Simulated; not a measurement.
# Pu2SO2, r2SCAN +U with spin-orbit coupling: a self-consistent calculation at fixed positions

Program: an electronic-structure code (development build), plane waves with its own PAW datasets. The cell matches entry 2310990 of the Crystallography Open Database, at 1.003 times its volume per atom.

## Input

Lengths are in Å, energies in eV and positions fractional. Keys for the starting density, mixing and convergence are left out.

```yaml
crystal:
  lattice:
    - [1.965355, 3.404093, 0.0]
    - [-1.965355, 3.404093, 0.0]
    - [0.0, 0.0, 6.795413]
  atoms:
    - { symbol: Pu, position: [0.3333, 0.3334, 0.29] }
    - { symbol: Pu, position: [0.6667, 0.6666, 0.71] }
    - { symbol: S, position: [0.0, 0.0, 0.0] }
    - { symbol: O, position: [0.3333, 0.3334, 0.64] }
    - { symbol: O, position: [0.6667, 0.6666, 0.36] }
kpoints:
  mp_grid: { grid: [5, 5, 3], shift: [0.0, 0.0, 0.0] }
magnetization:
  noncollinear: true
  spin_orbit: true
scf:
  occupations: { method: fermi_dirac, width: 0.0701 }
hamiltonian:
  pseudopotentials: { kind: paw_fr }
  xc: r2scan
  hubbard:
    projectors: all-electron-ortho-atomic
    sites: [{ species: Pu, l: f, u_eff: 2.48 }]
basis:
  ecutwfc: 500
```

## Result

- Free energy: -32147.7528 eV per cell, -6429.5506 eV per atom (its zero depends on the PAW datasets)
- Energy extrapolated to zero smearing: -32147.7142 eV per cell
- Valence electrons: 50
- k-points at the start of the run: 38 (the crystal's symmetry wasn't imposed)
- Spin: spinor wavefunctions, with every site's spin moment under 0.01 μB

Electrons near each atom are the smooth valence density's integral over a sphere (radii in Å: Pu 1.40, S 1.32, O 0.95). The spheres may overlap, only waves up to 11 Å⁻¹ are summed, and the values aren't ionic charges.

| Atom | Electrons |
|---|---|
| Pu 1 | 13.20 |
| Pu 2 | 13.20 |
| S 3 | 5.41 |
| O 4 | 5.77 |
| O 5 | 5.77 |

Eigenvalues of the Hubbard occupation matrices (spin and orbital together):

- Pu 1 5f: 0.02 0.02 0.03 0.03 0.03 0.03 0.04 0.04 0.53 0.53 0.97 0.97 0.98 0.98
- Pu 2 5f: 0.02 0.02 0.03 0.03 0.03 0.03 0.04 0.04 0.53 0.53 0.97 0.97 0.98 0.98

Long-wave Fourier components of the smooth valence density, as the integral over the cell of the density times exp(-iG·r), in electrons:

| h k l | d, Å | Re | Im |
|---|---|---|---|
| 0 0 1 | 6.795 | -8.68 | 0.00 |
| 0 1 0 | 3.404 | -10.3 | 0.00 |
| 1 0 0 | 3.404 | -10.2 | 0.00 |
| 1 1 0 | 3.404 | -10.2 | 0.00 |
| 0 0 2 | 3.398 | -13.6 | 0.00 |
| 0 1 1 | 3.044 | 1.01 | 0.00 |
| 0 1 -1 | 3.044 | 14.2 | 0.00 |
| 1 0 1 | 3.044 | 1.00 | 0.01 |
| 1 0 -1 | 3.044 | 14.2 | 0.00 |
| 1 1 1 | 3.044 | 14.2 | 0.00 |
| 1 1 -1 | 3.044 | 1.00 | 0.01 |
| 0 1 2 | 2.405 | 4.91 | 0.00 |
| 0 1 -2 | 2.405 | 8.94 | 0.00 |
| 1 0 2 | 2.405 | 4.91 | -0.01 |

A later search on this cell and these settings reached a state 1180 meV per atom lower, so the state above isn't the ground state. An open f shell has many self-consistent states, and a run often ends in a higher one.
